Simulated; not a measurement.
# O3Hf, r2SCAN: a self-consistent calculation at fixed positions

Program: an electronic-structure code (development build), plane waves with its own PAW datasets. The cell is a crystal's, with a point defect. It was generated, and needn't be a real material.

## Input

Lengths are in Å, energies in eV and positions fractional. Keys for the starting density, mixing and convergence are left out.

```yaml
crystal:
  lattice:
    - [4.140775, -0.017926, -0.008366]
    - [-0.017926, 4.092152, -0.016026]
    - [-0.008366, -0.016026, 4.113623]
  atoms:
    - { symbol: O, position: [0.487871, 0.004237, 0.987313] }
    - { symbol: O, position: [0.98802, 0.503041, 0.005383] }
    - { symbol: O, position: [0.996993, 0.999019, 0.505721] }
    - { symbol: Hf, position: [0.002289, 0.002628, 0.997274] }
kpoints:
  mp_grid: { grid: [4, 5, 5], shift: [0.5, 0.5, 0.0] }
magnetization:
  spin_polarized: false
scf:
  occupations: { method: fermi_dirac }
  lower_state_search: "off"
hamiltonian:
  pseudopotentials: { kind: paw }
  xc: r2scan
basis:
  ecutwfc: 500
```

## Result

- Free energy: -17438.7337 eV per cell, -4359.6834 eV per atom (its zero depends on the PAW datasets)
- Energy extrapolated to zero smearing: -17438.6465 eV per cell
- Valence electrons: 44
- k-points at the start of the run: 50
- Spin: not polarised

Electrons near each atom are the smooth valence density's integral over a sphere (radii in Å: O 0.95, Hf 1.40). The spheres may overlap, only waves up to 11 Å⁻¹ are summed, and the values aren't ionic charges.

| Atom | Electrons |
|---|---|
| O 1 | 5.57 |
| O 2 | 5.59 |
| O 3 | 5.58 |
| Hf 4 | 24.44 |

Long-wave Fourier components of the smooth valence density, as its integral over the cell times exp(-iG·r), in electrons:

| h k l | d, Å | Re | Im |
|---|---|---|---|
| 1 0 0 | 4.141 | 25.5 | -0.20 |
| 0 0 1 | 4.114 | 25.4 | 0.78 |
| 0 1 0 | 4.092 | 25.4 | -0.34 |
| 1 0 -1 | 2.924 | 12.7 | -0.30 |
| 1 -1 0 | 2.923 | 12.7 | -0.78 |
| 0 1 -1 | 2.913 | 12.6 | -1.29 |
| 1 0 1 | 2.912 | 12.7 | -0.38 |
| 1 1 0 | 2.898 | 12.6 | -0.88 |
| 0 1 1 | 2.890 | 12.6 | 0.60 |
| 1 -1 1 | 2.386 | 3.66 | -0.52 |
| 1 -1 -1 | 2.380 | 3.63 | -0.96 |
| 1 1 -1 | 2.378 | 3.60 | -1.15 |
| 1 1 1 | 2.360 | 3.61 | -0.71 |
| 2 0 0 | 2.070 | 22.1 | 0.71 |

This state isn't known to be the ground state.
